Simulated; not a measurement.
# I2O2La2Ni, PBE: a self-consistent calculation at fixed positions

Program: an electronic-structure code (development build), plane waves with its own PAW datasets. The cell is a crystal's, with a point defect. It was generated, and needn't be a real material.

## Input

Lengths are in Å, energies in eV and positions fractional. Keys for the starting density, mixing and convergence are left out.

```yaml
crystal:
  lattice:
    - [4.445513, 0.036852, 0.026709]
    - [0.036852, 4.561436, -0.046646]
    - [0.044623, -0.077933, 7.549127]
  atoms:
    - { symbol: I, position: [0.936717, 0.461299, 0.6244] }
    - { symbol: I, position: [0.429962, 0.011891, 0.348285] }
    - { symbol: O, position: [0.004431, 0.013496, 0.999103] }
    - { symbol: O, position: [0.49887, 0.50589, 0.028189] }
    - { symbol: La, position: [0.042038, 0.543622, 0.196404] }
    - { symbol: La, position: [0.506215, 0.966973, 0.835919] }
    - { symbol: Ni, position: [0.502708, 0.461322, 0.499357], spin: 2.0 }
kpoints:
  mp_grid: { grid: [4, 4, 3], shift: [0.5, 0.5, 0.0] }
magnetization:
  spin_polarized: true
scf:
  occupations: { method: fermi_dirac }
hamiltonian:
  pseudopotentials: { kind: paw }
  xc: pbe
total_charge: -1
basis:
  ecutwfc: 420
```

## Result

- Free energy: -34494.7291 eV per cell, -4927.8184 eV per atom (its zero depends on the PAW datasets)
- Energy extrapolated to zero smearing: -34494.6771 eV per cell
- Valence electrons: 87
- k-points at the start of the run: 24
- Spin: collinear, with every site's spin moment under 0.01 μB

Electrons near each atom are the smooth valence density's integral over a sphere (radii in Å: I 1.40, O 0.95, La 1.40, Ni 1.38). The spheres may overlap, only waves up to 11 Å⁻¹ are summed, and the values aren't ionic charges.

| Atom | Electrons |
|---|---|
| I 1 | 15.47 |
| I 2 | 15.36 |
| O 3 | 5.58 |
| O 4 | 5.59 |
| La 5 | 8.30 |
| La 6 | 8.19 |
| Ni 7 | 18.30 |

Long-wave Fourier components of the smooth valence density, as its integral over the cell times exp(-iG·r), in electrons:

| h k l | d, Å | Re | Im |
|---|---|---|---|
| 0 0 1 | 7.548 | -17.8 | -3.60 |
| 0 1 0 | 4.560 | -15.1 | -5.01 |
| 1 0 0 | 4.445 | -15.8 | -1.92 |
| 0 1 -1 | 3.939 | 15.5 | 14.3 |
| 0 1 1 | 3.868 | 19.0 | -0.05 |
| 1 0 1 | 3.851 | 3.38 | 6.59 |
| 1 0 -1 | 3.810 | 21.7 | -8.89 |
| 0 0 2 | 3.774 | 14.1 | -0.81 |
| 1 1 0 | 3.210 | -3.48 | -6.16 |
| 1 -1 0 | 3.157 | -5.20 | -8.94 |
| 1 1 -1 | 2.960 | -0.10 | 1.95 |
| 1 1 1 | 2.947 | 7.39 | 3.93 |
| 0 1 -2 | 2.937 | -13.4 | -30.6 |
| 1 -1 1 | 2.937 | 0.85 | 8.15 |

This state isn't known to be the ground state.
